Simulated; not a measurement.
# O8Bi4K4, r2SCAN: a self-consistent calculation at fixed positions

Program: an electronic-structure code (development build), plane waves with its own PAW datasets. The cell is a slab in vacuum. It was generated, and needn't be a real material.

## Input

Lengths are in Å, energies in eV and positions fractional. Keys for the starting density, mixing and convergence are left out.

```yaml
crystal:
  lattice:
    - [5.521927, 0.0, 0.0]
    - [-0.142638, 5.622056, 0.0]
    - [0.0, 0.0, 24.55610262]
  atoms:
    - { symbol: O, position: [0.638431, 0.013262, 0.34614614] }
    - { symbol: O, position: [0.053074, 0.435503, 0.54404363] }
    - { symbol: O, position: [0.215141, 0.573371, 0.35500387] }
    - { symbol: O, position: [0.629347, 0.008104, 0.55663793] }
    - { symbol: O, position: [0.793104, 0.432282, 0.45516458] }
    - { symbol: O, position: [0.214392, 0.861818, 0.65385387] }
    - { symbol: O, position: [0.206585, 0.849417, 0.44597119] }
    - { symbol: O, position: [0.630737, 0.284367, 0.64486672] }
    - { symbol: Bi, position: [0.251475, 0.966679, 0.35068176] }
    - { symbol: Bi, position: [0.674678, 0.392241, 0.55151755] }
    - { symbol: Bi, position: [0.170493, 0.475659, 0.4500806] }
    - { symbol: Bi, position: [0.592196, 0.904871, 0.65085168] }
    - { symbol: K, position: [0.719545, 0.488032, 0.35121475] }
    - { symbol: K, position: [0.147072, 0.925143, 0.54938966] }
    - { symbol: K, position: [0.69746, 0.942532, 0.45111421] }
    - { symbol: K, position: [0.119832, 0.377589, 0.65039068] }
kpoints:
  mp_grid: { grid: [3, 3, 1], shift: [0.0, 0.5, 0.0] }
magnetization:
  spin_polarized: false
scf:
  occupations: { method: methfessel_paxton, width: 0.0225 }
  lower_state_search: "off"
hamiltonian:
  pseudopotentials: { kind: paw }
  xc: r2scan
efield:
  axis: 3
  dipole_correction: true
basis:
  ecutwfc: 500
```

## Result

- Free energy: -60362.2321 eV per cell, -3772.6395 eV per atom (its zero depends on the PAW datasets)
- Energy extrapolated to zero smearing: -60362.2321 eV per cell
- Valence electrons: 144
- k-points at the start of the run: 5
- Spin: not polarised

Electrons near each atom are the smooth valence density's integral over a sphere (radii in Å: O 0.95, Bi 1.40, K 1.40). The spheres may overlap, only waves up to 11 Å⁻¹ are summed, and the values aren't ionic charges.

| Atom | Electrons |
|---|---|
| O 1 | 5.54 |
| O 2 | 5.64 |
| O 3 | 5.57 |
| O 4 | 5.61 |
| O 5 | 5.64 |
| O 6 | 5.57 |
| O 7 | 5.63 |
| O 8 | 5.61 |
| Bi 9 | 12.66 |
| Bi 10 | 12.75 |
| Bi 11 | 12.81 |
| Bi 12 | 12.76 |
| K 13 | 7.87 |
| K 14 | 7.90 |
| K 15 | 7.90 |
| K 16 | 7.86 |

Long-wave Fourier components of the smooth valence density, as its integral over the cell times exp(-iG·r), in electrons:

| h k l | d, Å | Re | Im |
|---|---|---|---|
| 0 0 1 | 24.556 | -110 | 0.36 |
| 0 0 2 | 12.278 | 34.9 | -0.24 |
| 0 0 3 | 8.185 | 24.3 | -0.22 |
| 0 0 4 | 6.139 | -31.9 | 0.44 |
| 0 1 0 | 5.622 | 2.90 | 0.77 |
| 1 0 0 | 5.520 | -4.38 | -2.30 |
| 0 1 1 | 5.480 | 7.86 | 4.20 |
| 0 1 -1 | 5.480 | -3.59 | -2.02 |
| 1 0 1 | 5.386 | -8.32 | -4.54 |
| 1 0 -1 | 5.386 | 8.24 | 4.76 |
| 0 1 2 | 5.112 | -21.5 | -9.53 |
| 0 1 -2 | 5.112 | -2.75 | 0.09 |
| 1 0 2 | 5.035 | 21.9 | 11.5 |
| 1 0 -2 | 5.035 | -3.51 | -2.69 |

This state isn't known to be the ground state.
